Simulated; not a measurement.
# BrCl4, BLYP: a self-consistent calculation at fixed positions

Program: an electronic-structure code (development build), plane waves with its own PAW datasets. The system is an isolated atom, molecule or cluster in a periodic box.

## Input

Lengths are in Å, energies in eV and positions fractional. Keys for the starting density, mixing and convergence are left out.

```yaml
crystal:
  lattice:
    - [14.809519, 0.0, 0.0]
    - [0.0, 15.183479, 0.0]
    - [0.0, 0.0, 15.139265]
  atoms:
    - { symbol: Br, position: [0.54344876, 0.492210634, 0.48038196] }
    - { symbol: Cl, position: [0.564003781, 0.454157857, 0.612506401] }
    - { symbol: Cl, position: [0.396121463, 0.504222377, 0.4520527] }
    - { symbol: Cl, position: [0.592807993, 0.38636522, 0.387493599] }
    - { symbol: Cl, position: [0.603878537, 0.61363478, 0.447393115] }
kpoints:
  mp_grid: { grid: [1, 1, 1], shift: [0.0, 0.0, 0.0] }
magnetization:
  spin_polarized: true
scf:
  occupations: { method: gaussian, width: 0.0129 }
hamiltonian:
  pseudopotentials: { kind: paw }
  xc: blyp
basis:
  ecutwfc: 420
```

## Result

- Free energy: -7129.4205 eV per cell, -1425.8841 eV per atom (its zero depends on the PAW datasets)
- Energy extrapolated to zero smearing: -7129.4205 eV per cell
- Valence electrons: 35
- k-points at the start of the run: 1
- Spin: collinear
- Total spin moment of the cell: about -1.0 μB

Electrons near each atom are the smooth valence density's integral over a sphere (radii in Å: Br 1.40, Cl 1.28). The spheres may overlap, only waves up to 11 Å⁻¹ are summed, and the values aren't ionic charges. The spin moments are the program's own, from other spheres that don't overlap.

| Atom | Electrons | Spin moment, μB |
|---|---|---|
| Br 1 | 6.52 | -0.23 |
| Cl 2 | 6.23 | -0.03 |
| Cl 3 | 6.17 | -0.20 |
| Cl 4 | 6.15 | -0.18 |
| Cl 5 | 6.22 | -0.02 |

Long-wave Fourier components of the smooth valence density, as its integral over the cell times exp(-iG·r), in electrons:

| h k l | d, Å | Re | Im |
|---|---|---|---|
| 0 1 0 | 15.184 | -30.3 | -2.15 |
| 0 0 1 | 15.139 | -29.9 | -5.13 |
| 1 0 0 | 14.809 | -29.1 | 8.13 |
| 0 1 1 | 10.721 | 25.7 | 4.38 |
| 0 1 -1 | 10.721 | 26.2 | -2.75 |
| 1 1 0 | 10.602 | 26.0 | -3.80 |
| 1 -1 0 | 10.602 | 24.6 | -8.01 |
| 1 0 1 | 10.587 | 25.9 | -2.63 |
| 1 0 -1 | 10.587 | 23.8 | -10.0 |
| 1 1 1 | 8.684 | -21.8 | 0.77 |
| 1 1 -1 | 8.684 | -21.8 | 6.30 |
| 1 -1 1 | 8.684 | -21.9 | 3.27 |
| 1 -1 -1 | 8.684 | -21.3 | 7.68 |
| 0 2 0 | 7.592 | 19.1 | 3.71 |

This state isn't known to be the ground state.
